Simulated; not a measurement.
# BeSe, r2SCAN: a self-consistent calculation at fixed positions

Program: an electronic-structure code (development build), plane waves with its own PAW datasets. The cell is a known structure type with other elements put in, at an estimated volume. It was generated, and needn't be a real material.

## Input

Lengths are in Å, energies in eV and positions fractional. Keys for the starting density, mixing and convergence are left out.

```yaml
crystal:
  lattice:
    - [0.0, 2.577742, 2.577742]
    - [2.577742, 0.0, 2.577742]
    - [2.577742, 2.577742, 0.0]
  atoms:
    - { symbol: Be, position: [0.0, 0.0, 0.0] }
    - { symbol: Se, position: [0.25, 0.25, 0.25] }
kpoints:
  mp_grid: { grid: [6, 6, 6], shift: [0.0, 0.0, 0.0] }
magnetization:
  spin_polarized: false
scf:
  occupations: { method: fermi_dirac }
  lower_state_search: "off"
hamiltonian:
  pseudopotentials: { kind: paw }
  xc: r2scan
basis:
  ecutwfc: 500
```

## Result

- Free energy: -5573.3369 eV per cell, -2786.6685 eV per atom (its zero depends on the PAW datasets)
- Energy extrapolated to zero smearing: -5573.3369 eV per cell
- Valence electrons: 18
- k-points at the start of the run: 16
- Spin: not polarised

Electrons near each atom are the smooth valence density's integral over a sphere (radii in Å: Be 1.31, Se 1.40). The spheres may overlap, only waves up to 11 Å⁻¹ are summed, and the values aren't ionic charges.

| Atom | Electrons |
|---|---|
| Be 1 | 2.10 |
| Se 2 | 15.28 |

Long-wave Fourier components of the smooth valence density, as its integral over the cell times exp(-iG·r), in electrons:

| h k l | d, Å | Re | Im |
|---|---|---|---|
| 0 0 1 | 2.977 | 0.52 | -10.9 |
| 0 1 0 | 2.977 | 0.52 | -10.9 |
| 1 0 0 | 2.977 | 0.52 | -10.9 |
| 1 1 1 | 2.977 | 0.52 | 10.9 |
| 0 1 1 | 2.578 | -9.49 | 0.00 |
| 1 0 1 | 2.578 | -9.49 | 0.00 |
| 1 1 0 | 2.578 | -9.49 | 0.00 |
| 0 1 -1 | 1.823 | 7.02 | 0.00 |
| 1 0 -1 | 1.823 | 7.02 | 0.00 |
| 1 1 2 | 1.823 | 7.02 | 0.00 |
| 1 2 1 | 1.823 | 7.02 | 0.00 |
| 1 -1 0 | 1.823 | 7.02 | 0.00 |
| 2 1 1 | 1.823 | 7.02 | 0.00 |
| 0 1 2 | 1.554 | -0.11 | 5.80 |

This state isn't known to be the ground state.
